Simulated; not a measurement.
# Cs2O4H4, a composed functional: a self-consistent calculation at fixed positions

Program: an electronic-structure code (development build), plane waves with its own PAW datasets. The cell is a known structure type with other elements put in, at an estimated volume. It was generated, and needn't be a real material.

## Input

Lengths are in Å, energies in eV and positions fractional. Keys for the starting density, mixing and convergence are left out.

```yaml
crystal:
  lattice:
    - [3.643764, 0.0, 0.0]
    - [1.821882, -6.548537, 0.0]
    - [0.0, 0.0, -6.498958]
  atoms:
    - { symbol: Cs, position: [0.182, 0.636, 0.75] }
    - { symbol: Cs, position: [0.818, 0.364, 0.25] }
    - { symbol: O, position: [0.5583, 0.8834, 0.7466] }
    - { symbol: O, position: [0.4417, 0.1166, 0.2466] }
    - { symbol: O, position: [0.7994, 0.4012, 0.8033] }
    - { symbol: O, position: [0.2006, 0.5988, 0.3033] }
    - { symbol: H, position: [0.5058, 0.9884, 0.5882] }
    - { symbol: H, position: [0.4942, 0.0116, 0.0882] }
    - { symbol: H, position: [0.9001, 0.1998, 0.8086] }
    - { symbol: H, position: [0.0999, 0.8002, 0.3086] }
kpoints:
  mp_grid: { grid: [5, 3, 3], shift: [0.5, 0.0, 0.5] }
magnetization:
  spin_polarized: false
scf:
  occupations: { method: gaussian, width: 0.0604 }
  lower_state_search: "off"
hamiltonian:
  pseudopotentials: { kind: paw }
  xc: { exchange: r2scan, correlation: pbe }
basis:
  ecutwfc: 500
```

## Result

- Free energy: -13698.7145 eV per cell, -1369.8714 eV per atom (its zero depends on the PAW datasets)
- Energy extrapolated to zero smearing: -13698.7026 eV per cell
- Valence electrons: 46
- k-points at the start of the run: 16
- Spin: not polarised

Electrons near each atom are the smooth valence density's integral over a sphere (radii in Å: Cs 1.40, O 0.95, H 0.66). The spheres may overlap, only waves up to 11 Å⁻¹ are summed, and the values aren't ionic charges.

| Atom | Electrons |
|---|---|
| Cs 1 | 6.81 |
| Cs 2 | 6.81 |
| O 3 | 5.57 |
| O 4 | 5.57 |
| O 5 | 5.54 |
| O 6 | 5.54 |
| H 7 | 0.59 |
| H 8 | 0.59 |
| H 9 | 0.53 |
| H 10 | 0.53 |

Long-wave Fourier components of the smooth valence density, as its integral over the cell times exp(-iG·r), in electrons:

| h k l | d, Å | Re | Im |
|---|---|---|---|
| 0 1 0 | 6.548 | -7.80 | 0.00 |
| 0 1 1 | 4.613 | -8.34 | -2.86 |
| 0 1 -1 | 4.613 | 8.34 | -2.86 |
| 1 0 0 | 3.510 | -3.13 | 0.00 |
| 1 1 0 | 3.510 | -3.13 | 0.00 |
| 0 2 0 | 3.274 | 3.27 | 0.00 |
| 0 0 2 | 3.249 | -24.1 | 5.13 |
| 1 0 1 | 3.089 | -6.33 | 2.91 |
| 1 0 -1 | 3.089 | 6.33 | 2.91 |
| 1 1 1 | 3.089 | 6.33 | -2.91 |
| 1 1 -1 | 3.089 | -6.33 | -2.91 |
| 0 2 1 | 2.924 | -10.7 | 2.19 |
| 0 2 -1 | 2.924 | 10.7 | 2.19 |
| 0 1 2 | 2.911 | 2.77 | -5.28 |

This state isn't known to be the ground state.
